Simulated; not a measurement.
# C2TbAg2Gd2, PBE +U: a self-consistent calculation at fixed positions

Program: an electronic-structure code (development build), plane waves with its own PAW datasets. The cell is a stack of two films. It was generated, and needn't be a real material.

## Input

Lengths are in Å, energies in eV and positions fractional. Keys for the starting density, mixing and convergence are left out.

```yaml
crystal:
  lattice:
    - [3.567283, 0.045524, -0.003949]
    - [0.045524, 3.623076, -0.095988]
    - [-0.01174, -0.285371, 10.840333]
  atoms:
    - { symbol: C, position: [0.285008, 0.282609, 0.213832] }
    - { symbol: C, position: [0.266981, 0.283285, 0.076112] }
    - { symbol: Tb, position: [0.765286, 0.76388, 0.154358] }
    - { symbol: Ag, position: [0.730363, 0.271451, 0.58562] }
    - { symbol: Ag, position: [0.690096, 0.265138, 0.881017] }
    - { symbol: Gd, position: [0.186283, 0.757295, 0.403991] }
    - { symbol: Gd, position: [0.240544, 0.770229, 0.732317] }
kpoints:
  mp_grid: { grid: [5, 5, 2], shift: [0.5, 0.0, 0.5] }
magnetization:
  spin_polarized: true
scf:
  occupations: { method: fermi_dirac }
hamiltonian:
  pseudopotentials: { kind: paw }
  xc: pbe
  hubbard:
    projectors: atomic
    sites:
      - { species: Gd, l: f, u_eff: 2.89 }
      - { species: Tb, l: f, u_eff: 4.45 }
basis:
  ecutwfc: 420
```

## Result

- Free energy: -44289.8919 eV per cell, -6327.1274 eV per atom (its zero depends on the PAW datasets)
- Energy extrapolated to zero smearing: -44289.8259 eV per cell
- Valence electrons: 101
- k-points at the start of the run: 25
- Spin: collinear
- Total spin moment of the cell: about 21.5 μB

Electrons near each atom are the smooth valence density's integral over a sphere (radii in Å: C 1.06, Tb 1.40, Ag 1.40, Gd 1.40). The spheres may overlap, only waves up to 11 Å⁻¹ are summed, and the values aren't ionic charges. The spin moments are the program's own, from other spheres that don't overlap.

| Atom | Electrons | Spin moment, μB |
|---|---|---|
| C 1 | 3.87 | -0.03 |
| C 2 | 3.76 | 0.01 |
| Tb 3 | 16.80 | 6.07 |
| Ag 4 | 18.19 | 0.02 |
| Ag 5 | 18.07 | 0.00 |
| Gd 6 | 15.74 | 7.18 |
| Gd 7 | 15.76 | 7.09 |

Long-wave Fourier components of the smooth valence density, as its integral over the cell times exp(-iG·r), in electrons:

| h k l | d, Å | Re | Im |
|---|---|---|---|
| 0 0 1 | 10.829 | -3.74 | 8.71 |
| 0 0 2 | 5.415 | -6.79 | -6.58 |
| 0 1 0 | 3.618 | -1.23 | 3.16 |
| 0 0 3 | 3.610 | -15.5 | -1.14 |
| 1 0 0 | 3.566 | -1.27 | 11.9 |
| 0 1 -1 | 3.488 | -18.3 | -4.16 |
| 1 0 -1 | 3.389 | -1.91 | 18.1 |
| 1 0 1 | 3.386 | -9.40 | 5.24 |
| 0 1 1 | 3.379 | 18.1 | -5.57 |
| 0 1 -2 | 3.085 | -4.18 | -17.0 |
| 1 0 -2 | 2.980 | -13.9 | 10.2 |
| 1 0 2 | 2.977 | 13.3 | 9.70 |
| 0 1 2 | 2.938 | -0.20 | -16.1 |
| 0 0 4 | 2.707 | -23.3 | 8.91 |

This state isn't known to be the ground state. An open f shell has many self-consistent states, and a run often ends in a higher one.
